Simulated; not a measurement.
# Ir4Sb4Mn4, r2SCAN: a self-consistent calculation at fixed positions

Program: an electronic-structure code (development build), plane waves with its own PAW datasets. The cell is disordered. It was generated, and needn't be a real material.

## Input

Lengths are in Å, energies in eV and positions fractional. Keys for the starting density, mixing and convergence are left out.

```yaml
crystal:
  lattice:
    - [6.310636, 0.340139, 0.368194]
    - [0.47624, 6.372209, -1.25445]
    - [0.311213, -1.071463, 5.835026]
  atoms:
    - { symbol: Ir, position: [0.413665, 0.137666, 0.605685] }
    - { symbol: Ir, position: [0.324624, 0.336599, 0.288739] }
    - { symbol: Ir, position: [0.098241, 0.952197, 0.331184] }
    - { symbol: Ir, position: [0.185283, 0.734302, 0.656381] }
    - { symbol: Sb, position: [0.778561, 0.843693, 0.599152] }
    - { symbol: Sb, position: [0.077801, 0.16717, 0.942839] }
    - { symbol: Sb, position: [0.493401, 0.707719, 0.29824] }
    - { symbol: Sb, position: [0.246686, 0.529813, 0.967351] }
    - { symbol: Mn, position: [0.607937, 0.496658, 0.659847] }
    - { symbol: Mn, position: [0.838546, 0.708587, 0.000719] }
    - { symbol: Mn, position: [0.452196, 0.912046, 0.975758] }
    - { symbol: Mn, position: [0.737684, 0.150644, 0.237012] }
kpoints:
  mp_grid: { grid: [3, 3, 4], shift: [0.5, 0.0, 0.5] }
magnetization:
  spin_polarized: false
scf:
  occupations: { method: fermi_dirac, width: 0.107 }
  lower_state_search: "off"
hamiltonian:
  pseudopotentials: { kind: paw }
  xc: r2scan
basis:
  ecutwfc: 500
```

## Result

- Free energy: -89395.2410 eV per cell, -7449.6034 eV per atom (its zero depends on the PAW datasets)
- Energy extrapolated to zero smearing: -89394.8462 eV per cell
- Valence electrons: 188
- k-points at the start of the run: 18
- Spin: not polarised

Electrons near each atom are the smooth valence density's integral over a sphere (radii in Å: Ir 1.40, Sb 1.40, Mn 1.40). The spheres may overlap, only waves up to 11 Å⁻¹ are summed, and the values aren't ionic charges.

| Atom | Electrons |
|---|---|
| Ir 1 | 16.03 |
| Ir 2 | 16.02 |
| Ir 3 | 15.92 |
| Ir 4 | 16.12 |
| Sb 5 | 13.24 |
| Sb 6 | 13.29 |
| Sb 7 | 13.46 |
| Sb 8 | 13.47 |
| Mn 9 | 14.35 |
| Mn 10 | 14.38 |
| Mn 11 | 14.52 |
| Mn 12 | 14.28 |

Long-wave Fourier components of the smooth valence density, as the integral over the cell of the density times exp(-iG·r), in electrons:

| h k l | d, Å | Re | Im |
|---|---|---|---|
| 1 0 0 | 6.216 | -17.8 | -20.4 |
| 0 1 0 | 5.990 | 14.5 | 18.3 |
| 0 0 1 | 5.474 | 0.62 | -3.43 |
| 0 1 -1 | 5.116 | 9.40 | 11.4 |
| 1 1 0 | 4.712 | 1.33 | 9.57 |
| 1 0 1 | 4.458 | 13.3 | -2.38 |
| 1 -1 0 | 4.001 | 20.8 | -1.16 |
| 1 -1 1 | 3.957 | 8.65 | 16.8 |
| 1 1 -1 | 3.942 | -19.3 | 0.91 |
| 1 0 -1 | 3.829 | 12.4 | -2.50 |
| 0 1 1 | 3.445 | -17.6 | -7.66 |
| 1 1 1 | 3.288 | -13.4 | -19.5 |
| 0 2 -1 | 3.182 | -1.80 | -15.3 |
| 2 0 0 | 3.108 | -12.4 | -0.39 |

This state isn't known to be the ground state. Spin polarisation was switched off, and a magnetic state may lie much lower.
